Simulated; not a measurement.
# WCuO2, PBE: a self-consistent calculation at fixed positions

Program: an electronic-structure code (development build), plane waves with its own PAW datasets. The cell is a known structure type with other elements put in, at an estimated volume. It was generated, and needn't be a real material.

## Input

Lengths are in Å, energies in eV and positions fractional. Keys for the starting density, mixing and convergence are left out.

```yaml
crystal:
  lattice:
    - [3.6779034, 0.0, 0.0]
    - [0.0, 3.6779034, 0.0]
    - [0.0, 0.0, 3.03047119]
  atoms:
    - { symbol: W, position: [0.5, 0.5, 0.5], spin: 1, spin_axis: [1.0, 0.0, 0.0] }
    - { symbol: Cu, position: [0.0, 0.0, 0.0], spin: 1, spin_axis: [1.0, 0.0, 0.0] }
    - { symbol: O, position: [0.0, 0.5, 0.0] }
    - { symbol: O, position: [0.5, 0.0, 0.0] }
kpoints:
  mp_grid: { grid: [5, 5, 6], shift: [0.0, 0.0, 0.5] }
magnetization:
  noncollinear: true
  spin_orbit: false
  spin_spiral: { q: [0.0, 0.0, 0.0] }
scf:
  occupations: { method: fermi_dirac }
hamiltonian:
  pseudopotentials: { kind: paw }
  xc: pbe
basis:
  ecutwfc: 420
```

## Result

- Free energy: -18139.0374 eV per cell, -4534.7594 eV per atom (its zero depends on the PAW datasets)
- Energy extrapolated to zero smearing: -18138.9939 eV per cell
- Valence electrons: 45
- k-points at the start of the run: 18
- Spin: spinor wavefunctions

Electrons near each atom are the smooth valence density's integral over a sphere (radii in Å: W 1.40, Cu 1.40, O 0.95). The spheres may overlap, only waves up to 11 Å⁻¹ are summed, and the values aren't ionic charges. The spin moments are the program's own, under a smooth weight round each atom that overlaps its neighbours', so an atom can show some of a neighbour's spin and they needn't add up to the total. Each is in the spiral's frame at its atom.

| Atom | Electrons | Spin moment (x, y, z), μB |
|---|---|---|
| W 1 | 12.10 | 1.08, 0.00, 0.00 |
| Cu 2 | 20.16 | 0.10, 0.00, 0.00 |
| O 3 | 5.73 | 0.14, 0.00, 0.00 |
| O 4 | 5.73 | 0.14, 0.00, 0.00 |

Long-wave Fourier components of the smooth valence density, as its integral over the cell times exp(-iG·r), in electrons:

| h k l | d, Å | Re | Im |
|---|---|---|---|
| 0 1 0 | 3.678 | 6.90 | 0.00 |
| 1 0 0 | 3.678 | 6.90 | 0.00 |
| 0 0 1 | 3.030 | 16.1 | 0.00 |
| 1 1 0 | 2.601 | 11.8 | 0.00 |
| 1 -1 0 | 2.601 | 11.8 | 0.00 |
| 0 1 1 | 2.339 | 17.9 | 0.00 |
| 0 1 -1 | 2.339 | 17.9 | 0.00 |
| 1 0 1 | 2.339 | 17.9 | 0.00 |
| 1 0 -1 | 2.339 | 17.9 | 0.00 |
| 1 1 1 | 1.974 | 1.55 | 0.00 |
| 1 1 -1 | 1.974 | 1.55 | 0.00 |
| 1 -1 1 | 1.974 | 1.55 | 0.00 |
| 1 -1 -1 | 1.974 | 1.55 | 0.00 |
| 0 2 0 | 1.839 | 19.3 | 0.00 |

This state isn't known to be the ground state.
